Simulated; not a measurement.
# CsSe2Eu2, LDA: a self-consistent calculation at fixed positions

Program: an electronic-structure code (development build), plane waves with its own PAW datasets. The cell is a known structure type with other elements put in, at an estimated volume. It was generated, and needn't be a real material.

## Input

Lengths are in Å, energies in eV and positions fractional. Keys for the starting density, mixing and convergence are left out.

```yaml
crystal:
  lattice:
    - [0.0, 4.550231, 0.0]
    - [4.550231, 0.0, 0.0]
    - [2.275116, 2.275116, -7.198581]
  atoms:
    - { symbol: Cs, position: [0.0, 0.0, 0.0] }
    - { symbol: Se, position: [0.25, 0.75, 0.5] }
    - { symbol: Se, position: [0.75, 0.25, 0.5] }
    - { symbol: Eu, position: [0.33969, 0.33969, 0.32062] }
    - { symbol: Eu, position: [0.66031, 0.66031, 0.67938] }
kpoints:
  mp_grid: { grid: [4, 4, 3], shift: [0.5, 0.5, 0.0] }
magnetization:
  spin_polarized: false
scf:
  occupations: { method: fermi_dirac }
  lower_state_search: "off"
hamiltonian:
  pseudopotentials: { kind: paw }
  xc: lda
basis:
  ecutwfc: 420
```

## Result

- Free energy: -33394.7355 eV per cell, -6678.9471 eV per atom (its zero depends on the PAW datasets)
- Energy extrapolated to zero smearing: -33393.9197 eV per cell
- Valence electrons: 75
- k-points at the start of the run: 16
- Spin: not polarised

Electrons near each atom are the smooth valence density's integral over a sphere (radii in Å: Cs 1.40, Se 1.40, Eu 1.40). The spheres may overlap, only waves up to 11 Å⁻¹ are summed, and the values aren't ionic charges.

| Atom | Electrons |
|---|---|
| Cs 1 | 6.69 |
| Se 2 | 15.43 |
| Se 3 | 15.43 |
| Eu 4 | 15.12 |
| Eu 5 | 15.12 |

Long-wave Fourier components of the smooth valence density, as its integral over the cell times exp(-iG·r), in electrons:

| h k l | d, Å | Re | Im |
|---|---|---|---|
| 0 0 1 | 7.199 | -35.5 | 0.00 |
| 0 1 0 | 4.339 | -8.33 | 0.00 |
| 0 1 1 | 4.339 | -8.33 | 0.00 |
| 1 0 0 | 4.339 | -8.33 | 0.00 |
| 1 0 1 | 4.339 | -8.33 | 0.00 |
| 0 0 2 | 3.599 | 14.5 | 0.00 |
| 0 1 2 | 3.302 | 24.4 | 0.00 |
| 0 1 -1 | 3.302 | 24.4 | 0.00 |
| 1 0 2 | 3.302 | 24.4 | 0.00 |
| 1 0 -1 | 3.302 | 24.4 | 0.00 |
| 1 -1 0 | 3.217 | 1.00 | 0.00 |
| 1 1 1 | 3.217 | 1.00 | 0.00 |
| 1 1 0 | 2.937 | 16.3 | 0.00 |
| 1 1 2 | 2.937 | 16.3 | 0.00 |

This state isn't known to be the ground state.
